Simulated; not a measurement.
# Ni2MnGe, r2SCAN: a self-consistent calculation at fixed positions

Program: an electronic-structure code (development build), plane waves with its own PAW datasets. The cell is a known structure type with other elements put in, at an estimated volume. It was generated, and needn't be a real material.

## Input

Lengths are in Å, energies in eV and positions fractional. Keys for the starting density, mixing and convergence are left out.

```yaml
crystal:
  lattice:
    - [0.0, 2.935556, 2.935556]
    - [2.935556, 0.0, 2.935556]
    - [2.935556, 2.935556, 0.0]
  atoms:
    - { symbol: Ni, position: [0.25, 0.25, 0.25] }
    - { symbol: Ni, position: [0.75, 0.75, 0.75] }
    - { symbol: Mn, position: [0.0, 0.0, 0.0] }
    - { symbol: Ge, position: [0.5, 0.5, 0.5] }
kpoints:
  mp_grid: { grid: [5, 5, 5], shift: [0.0, 0.0, 0.0] }
magnetization:
  spin_polarized: false
scf:
  occupations: { method: fermi_dirac }
  lower_state_search: "off"
hamiltonian:
  pseudopotentials: { kind: paw }
  xc: r2scan
basis:
  ecutwfc: 500
```

## Result

- Free energy: -19896.2234 eV per cell, -4974.0559 eV per atom (its zero depends on the PAW datasets)
- Energy extrapolated to zero smearing: -19896.0857 eV per cell
- Valence electrons: 65
- k-points at the start of the run: 10
- Spin: not polarised

Electrons near each atom are the smooth valence density's integral over a sphere (radii in Å: Ni 1.38, Mn 1.40, Ge 1.40). The spheres may overlap, only waves up to 11 Å⁻¹ are summed, and the values aren't ionic charges.

| Atom | Electrons |
|---|---|
| Ni 1 | 17.95 |
| Ni 2 | 17.95 |
| Mn 3 | 14.73 |
| Ge 4 | 13.28 |

Long-wave Fourier components of the smooth valence density, as the integral over the cell of the density times exp(-iG·r), in electrons:

| h k l | d, Å | Re | Im |
|---|---|---|---|
| 1 1 1 | 3.390 | 0.86 | 0.00 |
| 0 0 1 | 3.390 | 0.86 | 0.00 |
| 0 1 0 | 3.390 | 0.86 | 0.00 |
| 1 0 0 | 3.390 | 0.86 | 0.00 |
| 0 1 1 | 2.936 | -7.22 | 0.00 |
| 1 0 1 | 2.936 | -7.22 | 0.00 |
| 1 1 0 | 2.936 | -7.22 | 0.00 |
| 1 1 2 | 2.076 | 36.8 | 0.00 |
| 1 2 1 | 2.076 | 36.8 | 0.00 |
| 1 -1 0 | 2.076 | 36.8 | 0.00 |
| 2 1 1 | 2.076 | 36.8 | 0.00 |
| 0 1 -1 | 2.076 | 36.8 | 0.00 |
| 1 0 -1 | 2.076 | 36.8 | 0.00 |
| 0 1 2 | 1.770 | -0.04 | 0.00 |

This state isn't known to be the ground state. Spin polarisation was switched off, and a magnetic state may lie much lower.
